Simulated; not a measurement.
# F5ClCs2Cu, a composed functional: a self-consistent calculation at fixed positions

Program: an electronic-structure code (development build), plane waves with its own PAW datasets. The cell is a crystal's, with a point defect. It was generated, and needn't be a real material.

## Input

Lengths are in Å, energies in eV and positions fractional. Keys for the starting density, mixing and convergence are left out.

```yaml
crystal:
  lattice:
    - [-3.131375, 3.316302, 4.464052]
    - [3.33389, -3.257872, 4.566004]
    - [3.049375, 3.175872, -4.422707]
  atoms:
    - { symbol: F, position: [0.198825, 0.201466, 0.006859] }
    - { symbol: F, position: [0.796437, 0.793735, 0.988803] }
    - { symbol: F, position: [0.193797, 0.198295, 0.392743] }
    - { symbol: Cl, position: [0.189831, 0.788699, 0.989837] }
    - { symbol: F, position: [0.802676, 0.805868, 0.601338] }
    - { symbol: F, position: [0.801676, 0.202393, 0.997362] }
    - { symbol: Cs, position: [0.75517, 0.255992, 0.507983] }
    - { symbol: Cs, position: [0.246793, 0.745114, 0.494444] }
    - { symbol: Cu, position: [0.999548, 0.999529, 0.986588] }
kpoints:
  mp_grid: { grid: [4, 4, 4], shift: [0.0, 0.0, 0.0] }
magnetization:
  spin_polarized: false
scf:
  occupations: { method: fermi_dirac }
  lower_state_search: "off"
hamiltonian:
  pseudopotentials: { kind: paw }
  xc: { exchange: r2scan, correlation: pbe }
basis:
  ecutwfc: 500
```

## Result

- Free energy: -23136.0875 eV per cell, -2570.6764 eV per atom (its zero depends on the PAW datasets)
- Energy extrapolated to zero smearing: -23136.0015 eV per cell
- Valence electrons: 79
- k-points at the start of the run: 36
- Spin: not polarised

Electrons near each atom are the smooth valence density's integral over a sphere (radii in Å: F 0.96, Cl 1.28, Cs 1.40, Cu 1.40). The spheres may overlap, only waves up to 11 Å⁻¹ are summed, and the values aren't ionic charges.

| Atom | Electrons |
|---|---|
| F 1 | 6.77 |
| F 2 | 6.70 |
| F 3 | 6.71 |
| Cl 4 | 6.62 |
| F 5 | 6.76 |
| F 6 | 6.71 |
| Cs 7 | 6.70 |
| Cs 8 | 6.71 |
| Cu 9 | 21.26 |

Long-wave Fourier components of the smooth valence density, as its integral over the cell times exp(-iG·r), in electrons:

| h k l | d, Å | Re | Im |
|---|---|---|---|
| 0 1 0 | 5.322 | 27.9 | -0.80 |
| 1 0 0 | 5.303 | 29.8 | 1.20 |
| 0 1 -1 | 5.235 | 28.8 | -2.46 |
| 1 0 -1 | 5.100 | 29.5 | -0.41 |
| 1 -1 0 | 4.609 | 21.7 | 0.96 |
| 1 1 -1 | 4.511 | 19.7 | -1.59 |
| 0 0 1 | 4.491 | 19.7 | 1.87 |
| 0 2 -1 | 3.261 | 15.7 | -2.83 |
| 1 1 0 | 3.250 | 12.8 | 0.12 |
| 1 -1 1 | 3.245 | 16.2 | 1.65 |
| 1 -1 -1 | 3.188 | 15.7 | -0.10 |
| 2 0 -1 | 3.188 | 16.3 | -0.27 |
| 1 1 -2 | 3.119 | 12.4 | -2.29 |
| 1 -2 1 | 2.788 | 13.6 | -0.09 |

This state isn't known to be the ground state.
